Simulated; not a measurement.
# In8Co4, PBE: a self-consistent calculation at fixed positions

Program: an electronic-structure code (development build), plane waves with its own PAW datasets. The cell is strained, with displaced atoms. It was generated, and needn't be a real material.

## Input

Lengths are in Å, energies in eV and positions fractional. Keys for the starting density, mixing and convergence are left out.

```yaml
crystal:
  lattice:
    - [-4.734053, -0.064498, 2.637333]
    - [0.048997, 0.023276, 5.361881]
    - [0.169013, 8.379523, 2.720262]
  atoms:
    - { symbol: In, position: [0.719363, 0.561441, 0.390254] }
    - { symbol: In, position: [0.723421, 0.765575, 0.056493] }
    - { symbol: In, position: [0.297063, 0.471444, 0.604853] }
    - { symbol: In, position: [0.246774, 0.311781, 0.919965] }
    - { symbol: In, position: [0.071292, 0.988375, 0.251509] }
    - { symbol: In, position: [0.416288, 0.25476, 0.263589] }
    - { symbol: In, position: [0.91581, 0.017577, 0.736138] }
    - { symbol: In, position: [0.590883, 0.722758, 0.746124] }
    - { symbol: Co, position: [0.74544, 0.273826, 0.971141] }
    - { symbol: Co, position: [0.723718, 0.023731, 0.503929] }
    - { symbol: Co, position: [0.242149, 0.759353, 0.97809] }
    - { symbol: Co, position: [0.256763, 0.026772, 0.50086] }
kpoints:
  mp_grid: { grid: [4, 4, 2], shift: [0.0, 0.0, 0.5] }
magnetization:
  spin_polarized: false
scf:
  occupations: { method: fermi_dirac }
  lower_state_search: "off"
hamiltonian:
  pseudopotentials: { kind: paw }
  xc: pbe
basis:
  ecutwfc: 420
```

## Result

- Free energy: -65284.6854 eV per cell, -5440.3905 eV per atom (its zero depends on the PAW datasets)
- Energy extrapolated to zero smearing: -65284.5330 eV per cell
- Valence electrons: 172
- k-points at the start of the run: 16
- Spin: not polarised

Electrons near each atom are the smooth valence density's integral over a sphere (radii in Å: In 1.40, Co 1.39). The spheres may overlap, only waves up to 11 Å⁻¹ are summed, and the values aren't ionic charges.

| Atom | Electrons |
|---|---|
| In 1 | 11.51 |
| In 2 | 11.62 |
| In 3 | 11.58 |
| In 4 | 11.68 |
| In 5 | 11.53 |
| In 6 | 11.67 |
| In 7 | 11.78 |
| In 8 | 11.80 |
| Co 9 | 16.72 |
| Co 10 | 16.94 |
| Co 11 | 16.68 |
| Co 12 | 16.86 |

Long-wave Fourier components of the smooth valence density, as its integral over the cell times exp(-iG·r), in electrons:

| h k l | d, Å | Re | Im |
|---|---|---|---|
| 0 0 1 | 8.364 | 0.13 | 7.00 |
| 1 0 0 | 4.756 | -8.59 | 1.08 |
| 0 1 1 | 4.559 | -24.9 | 1.79 |
| 0 1 0 | 4.503 | 23.9 | -2.40 |
| 1 1 0 | 4.476 | 15.9 | 1.37 |
| 1 1 1 | 4.456 | 11.3 | 5.33 |
| 1 0 -1 | 4.194 | 6.02 | 0.57 |
| 0 0 2 | 4.182 | 35.1 | 9.87 |
| 1 0 1 | 4.077 | 5.32 | 0.33 |
| 0 1 2 | 3.640 | 16.3 | -6.68 |
| 1 1 -1 | 3.580 | 18.5 | -6.56 |
| 0 1 -1 | 3.555 | -13.2 | 8.02 |
| 1 1 2 | 3.549 | 17.3 | 3.62 |
| 1 0 -2 | 3.193 | -2.61 | -0.14 |

This state isn't known to be the ground state.
